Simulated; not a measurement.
# Si2CaNi2, r2SCAN: a self-consistent calculation at fixed positions

Program: an electronic-structure code (development build), plane waves with its own PAW datasets. The cell is a known structure type with other elements put in, at an estimated volume. It was generated, and needn't be a real material.

## Input

Lengths are in Å, energies in eV and positions fractional. Keys for the starting density, mixing and convergence are left out.

```yaml
crystal:
  lattice:
    - [0.0, 3.99058746, 0.0]
    - [3.99058746, 0.0, 0.0]
    - [1.99529373, 1.99529373, -4.93884615]
  atoms:
    - { symbol: Si, position: [0.384, 0.384, 0.232] }
    - { symbol: Si, position: [0.616, 0.616, 0.768] }
    - { symbol: Ca, position: [0.0, 0.0, 0.0] }
    - { symbol: Ni, position: [0.75, 0.25, 0.5] }
    - { symbol: Ni, position: [0.25, 0.75, 0.5] }
kpoints:
  mp_grid: { grid: [5, 5, 4], shift: [0.0, 0.0, 0.0] }
magnetization:
  spin_polarized: false
scf:
  occupations: { method: tetrahedron }
  lower_state_search: "off"
hamiltonian:
  pseudopotentials: { kind: paw }
  xc: r2scan
basis:
  ecutwfc: 500
```

## Result

- Free energy: -14793.2895 eV per cell, -2958.6579 eV per atom (its zero depends on the PAW datasets)
- Valence electrons: 54
- k-points at the start of the run: 33
- Spin: not polarised

Electrons near each atom are the smooth valence density's integral over a sphere (radii in Å: Si 1.40, Ca 1.40, Ni 1.38). The spheres may overlap, only waves up to 11 Å⁻¹ are summed, and the values aren't ionic charges.

| Atom | Electrons |
|---|---|
| Si 1 | 3.62 |
| Si 2 | 3.62 |
| Ca 3 | 8.54 |
| Ni 4 | 17.72 |
| Ni 5 | 17.72 |

Long-wave Fourier components of the smooth valence density, as its integral over the cell times exp(-iG·r), in electrons:

| h k l | d, Å | Re | Im |
|---|---|---|---|
| 0 0 1 | 4.939 | -23.9 | 0.00 |
| 0 1 0 | 3.700 | 3.97 | 0.00 |
| 0 1 1 | 3.700 | 3.97 | 0.00 |
| 1 0 0 | 3.700 | 3.97 | 0.00 |
| 1 0 1 | 3.700 | 3.97 | 0.00 |
| 1 1 1 | 2.822 | -19.4 | 0.00 |
| 1 -1 0 | 2.822 | -19.4 | 0.00 |
| 0 1 2 | 2.540 | 5.42 | 0.00 |
| 0 1 -1 | 2.540 | 5.42 | 0.00 |
| 1 0 2 | 2.540 | 5.42 | 0.00 |
| 1 0 -1 | 2.540 | 5.42 | 0.00 |
| 0 0 2 | 2.469 | 28.1 | 0.00 |
| 1 1 0 | 2.450 | 29.1 | 0.00 |
| 1 1 2 | 2.450 | 29.1 | 0.00 |

This state isn't known to be the ground state.
